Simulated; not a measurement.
# SbLiPd2, r2SCAN: a self-consistent calculation at fixed positions

Program: an electronic-structure code (development build), plane waves with its own PAW datasets. The cell is a known structure type with other elements put in, then strained and with its atoms displaced. It was generated, and needn't be a real material.

## Input

Lengths are in Å, energies in eV and positions fractional. Keys for the starting density, mixing and convergence are left out.

```yaml
crystal:
  lattice:
    - [-0.120338, 3.201256, 3.289571]
    - [3.184204, 0.003383, 3.16585]
    - [3.213898, 3.107229, -0.02631]
  atoms:
    - { symbol: Sb, position: [0.920194, 0.997772, 0.051844] }
    - { symbol: Li, position: [0.545407, 0.448461, 0.452895] }
    - { symbol: Pd, position: [0.215268, 0.163135, 0.194795] }
    - { symbol: Pd, position: [0.756529, 0.77553, 0.791935] }
kpoints:
  mp_grid: { grid: [5, 5, 5], shift: [0.0, 0.0, 0.5] }
magnetization:
  spin_polarized: false
scf:
  occupations: { method: fermi_dirac }
  lower_state_search: "off"
hamiltonian:
  pseudopotentials: { kind: paw }
  xc: r2scan
basis:
  ecutwfc: 500
```

## Result

- Free energy: -20676.4947 eV per cell, -5169.1237 eV per atom (its zero depends on the PAW datasets)
- Energy extrapolated to zero smearing: -20676.4656 eV per cell
- Valence electrons: 54
- k-points at the start of the run: 63
- Spin: not polarised

Electrons near each atom are the smooth valence density's integral over a sphere (radii in Å: Sb 1.40, Li 1.40, Pd 1.40). The spheres may overlap, only waves up to 11 Å⁻¹ are summed, and the values aren't ionic charges.

| Atom | Electrons |
|---|---|
| Sb 1 | 13.52 |
| Li 2 | 3.01 |
| Pd 3 | 17.61 |
| Pd 4 | 17.54 |

Long-wave Fourier components of the smooth valence density, as the integral over the cell of the density times exp(-iG·r), in electrons:

| h k l | d, Å | Re | Im |
|---|---|---|---|
| 1 0 0 | 3.843 | 10.8 | 5.99 |
| 0 0 1 | 3.695 | 15.9 | -3.56 |
| 1 1 1 | 3.660 | -10.0 | -4.82 |
| 0 1 0 | 3.654 | 17.4 | 1.26 |
| 0 1 1 | 3.256 | -8.49 | -6.33 |
| 1 1 0 | 3.237 | -10.9 | -1.38 |
| 1 0 1 | 3.151 | -10.8 | -1.24 |
| 1 0 -1 | 2.350 | 24.1 | 5.14 |
| 1 -1 0 | 2.296 | 24.7 | 0.50 |
| 2 1 1 | 2.292 | 16.7 | 8.74 |
| 1 2 1 | 2.245 | 14.0 | 5.85 |
| 1 1 2 | 2.234 | 15.2 | 2.85 |
| 0 1 -1 | 2.225 | 24.7 | 4.84 |
| 1 -1 -1 | 2.002 | 10.6 | 4.36 |

This state isn't known to be the ground state.
